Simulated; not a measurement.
# I2Li2O4H8, PBE: a self-consistent calculation at fixed positions

Program: an electronic-structure code (development build), plane waves with its own PAW datasets. The cell is strained, with displaced atoms. It was generated, and needn't be a real material.

## Input

Lengths are in Å, energies in eV and positions fractional. Keys for the starting density, mixing and convergence are left out.

```yaml
crystal:
  lattice:
    - [5.559484, 0.088798, 0.026447]
    - [2.825399, 6.542756, 0.02615]
    - [1.22582, 3.21868, 6.230822]
  atoms:
    - { symbol: I, position: [0.256921, 0.131587, 0.222768] }
    - { symbol: I, position: [0.741945, 0.869096, 0.780829] }
    - { symbol: Li, position: [0.295534, 0.406416, 0.483139] }
    - { symbol: Li, position: [0.702337, 0.598371, 0.518257] }
    - { symbol: O, position: [0.987205, 0.71617, 0.305816] }
    - { symbol: O, position: [0.014816, 0.29621, 0.687695] }
    - { symbol: O, position: [0.609817, 0.48605, 0.297971] }
    - { symbol: O, position: [0.395946, 0.519772, 0.699381] }
    - { symbol: H, position: [0.979092, 0.711273, 0.162475] }
    - { symbol: H, position: [0.030586, 0.286821, 0.83266] }
    - { symbol: H, position: [0.07422, 0.808049, 0.292286] }
    - { symbol: H, position: [0.922748, 0.183943, 0.712448] }
    - { symbol: H, position: [0.559783, 0.629244, 0.173188] }
    - { symbol: H, position: [0.43378, 0.369757, 0.836004] }
    - { symbol: H, position: [0.736451, 0.364273, 0.256658] }
    - { symbol: H, position: [0.272218, 0.63485, 0.736025] }
kpoints:
  mp_grid: { grid: [4, 3, 3], shift: [0.0, 0.0, 0.5] }
magnetization:
  spin_polarized: false
scf:
  occupations: { method: fermi_dirac }
  lower_state_search: "off"
hamiltonian:
  pseudopotentials: { kind: paw }
  xc: pbe
basis:
  ecutwfc: 420
```

## Result

- Free energy: -17839.0761 eV per cell, -1114.9423 eV per atom (its zero depends on the PAW datasets)
- Energy extrapolated to zero smearing: -17839.0761 eV per cell
- Valence electrons: 72
- k-points at the start of the run: 19
- Spin: not polarised

Electrons near each atom are the smooth valence density's integral over a sphere (radii in Å: I 1.40, Li 1.40, O 0.95, H 0.66). The spheres may overlap, only waves up to 11 Å⁻¹ are summed, and the values aren't ionic charges.

| Atom | Electrons |
|---|---|
| I 1 | 15.11 |
| I 2 | 15.11 |
| Li 3 | 2.91 |
| Li 4 | 2.92 |
| O 5 | 5.99 |
| O 6 | 5.91 |
| O 7 | 6.01 |
| O 8 | 6.00 |
| H 9 | 0.85 |
| H 10 | 0.92 |
| H 11 | 1.16 |
| H 12 | 0.85 |
| H 13 | 1.12 |
| H 14 | 0.95 |
| H 15 | 0.95 |
| H 16 | 1.10 |

Long-wave Fourier components of the smooth valence density, as its integral over the cell times exp(-iG·r), in electrons:

| h k l | d, Å | Re | Im |
|---|---|---|---|
| 0 0 1 | 6.219 | -6.05 | -0.16 |
| 0 1 0 | 5.773 | 0.04 | 0.33 |
| 0 1 1 | 5.744 | 1.34 | -0.07 |
| 1 0 0 | 5.068 | 0.94 | 0.03 |
| 1 1 0 | 4.804 | -14.7 | -0.15 |
| 1 1 1 | 4.717 | -16.9 | 0.16 |
| 1 0 -1 | 3.969 | 16.1 | 0.60 |
| 1 0 1 | 3.889 | -16.9 | 0.05 |
| 0 1 -1 | 3.505 | 16.6 | 0.42 |
| 0 1 2 | 3.485 | -17.1 | 0.55 |
| 1 2 1 | 3.455 | 1.04 | -0.01 |
| 1 1 -1 | 3.272 | 6.30 | 0.51 |
| 1 -1 -1 | 3.269 | 31.2 | 0.24 |
| 1 -1 0 | 3.252 | 23.6 | 0.13 |

This state isn't known to be the ground state.
